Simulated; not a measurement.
# Tl3Y3Mg3, PBE: a self-consistent calculation at fixed positions

Program: an electronic-structure code (development build), plane waves with its own PAW datasets. The cell is strained, with displaced atoms. It was generated, and needn't be a real material.

## Input

Lengths are in Å, energies in eV and positions fractional. Keys for the starting density, mixing and convergence are left out.

```yaml
crystal:
  lattice:
    - [3.731696, 6.747659, 0.089016]
    - [-3.847495, 6.814516, 0.127666]
    - [-0.023682, 0.076653, 4.686174]
  atoms:
    - { symbol: Tl, position: [0.331719, 0.333305, 0.50777] }
    - { symbol: Tl, position: [0.665586, 0.664661, 0.512586] }
    - { symbol: "Y", position: [0.578006, 0.421954, 0.999316] }
    - { symbol: "Y", position: [0.437873, 0.994028, 0.994826] }
    - { symbol: "Y", position: [0.994469, 0.581632, 0.989323] }
    - { symbol: Tl, position: [0.997415, 0.005598, 0.004289] }
    - { symbol: Mg, position: [0.254663, 0.757252, 0.494488] }
    - { symbol: Mg, position: [0.752341, 0.00277, 0.496134] }
    - { symbol: Mg, position: [0.000599, 0.247102, 0.500147] }
kpoints:
  mp_grid: { grid: [3, 3, 4], shift: [0.0, 0.5, 0.5] }
magnetization:
  spin_polarized: false
scf:
  occupations: { method: fermi_dirac }
  lower_state_search: "off"
hamiltonian:
  pseudopotentials: { kind: paw }
  xc: pbe
basis:
  ecutwfc: 420
```

## Result

- Free energy: -51652.9548 eV per cell, -5739.2172 eV per atom (its zero depends on the PAW datasets)
- Energy extrapolated to zero smearing: -51652.9120 eV per cell
- Valence electrons: 102
- k-points at the start of the run: 18
- Spin: not polarised

Electrons near each atom are the smooth valence density's integral over a sphere (radii in Å: Tl 1.40, Y 1.40, Mg 1.40). The spheres may overlap, only waves up to 11 Å⁻¹ are summed, and the values aren't ionic charges.

| Atom | Electrons |
|---|---|
| Tl 1 | 11.46 |
| Tl 2 | 11.49 |
| Y 3 | 8.75 |
| Y 4 | 8.75 |
| Y 5 | 8.74 |
| Tl 6 | 11.44 |
| Mg 7 | 8.90 |
| Mg 8 | 8.91 |
| Mg 9 | 8.90 |

Long-wave Fourier components of the smooth valence density, as the integral over the cell of the density times exp(-iG·r), in electrons:

| h k l | d, Å | Re | Im |
|---|---|---|---|
| 1 1 0 | 6.778 | 2.24 | -0.65 |
| 0 1 0 | 6.663 | 2.62 | -0.12 |
| 1 0 0 | 6.567 | 1.58 | 1.19 |
| 0 0 1 | 4.684 | -12.0 | 1.32 |
| 1 1 1 | 3.913 | 4.27 | -0.81 |
| 1 2 0 | 3.910 | 11.7 | 3.55 |
| 0 1 1 | 3.877 | 4.03 | -0.92 |
| 2 1 0 | 3.852 | 10.4 | -4.09 |
| 1 0 1 | 3.826 | 3.99 | 0.53 |
| 1 0 -1 | 3.801 | 4.44 | 1.64 |
| 1 1 -1 | 3.797 | 3.49 | 2.45 |
| 1 -1 0 | 3.789 | 10.1 | 4.85 |
| 0 1 -1 | 3.789 | 4.20 | 1.47 |
| 2 2 0 | 3.389 | 5.45 | -1.75 |

This state isn't known to be the ground state.
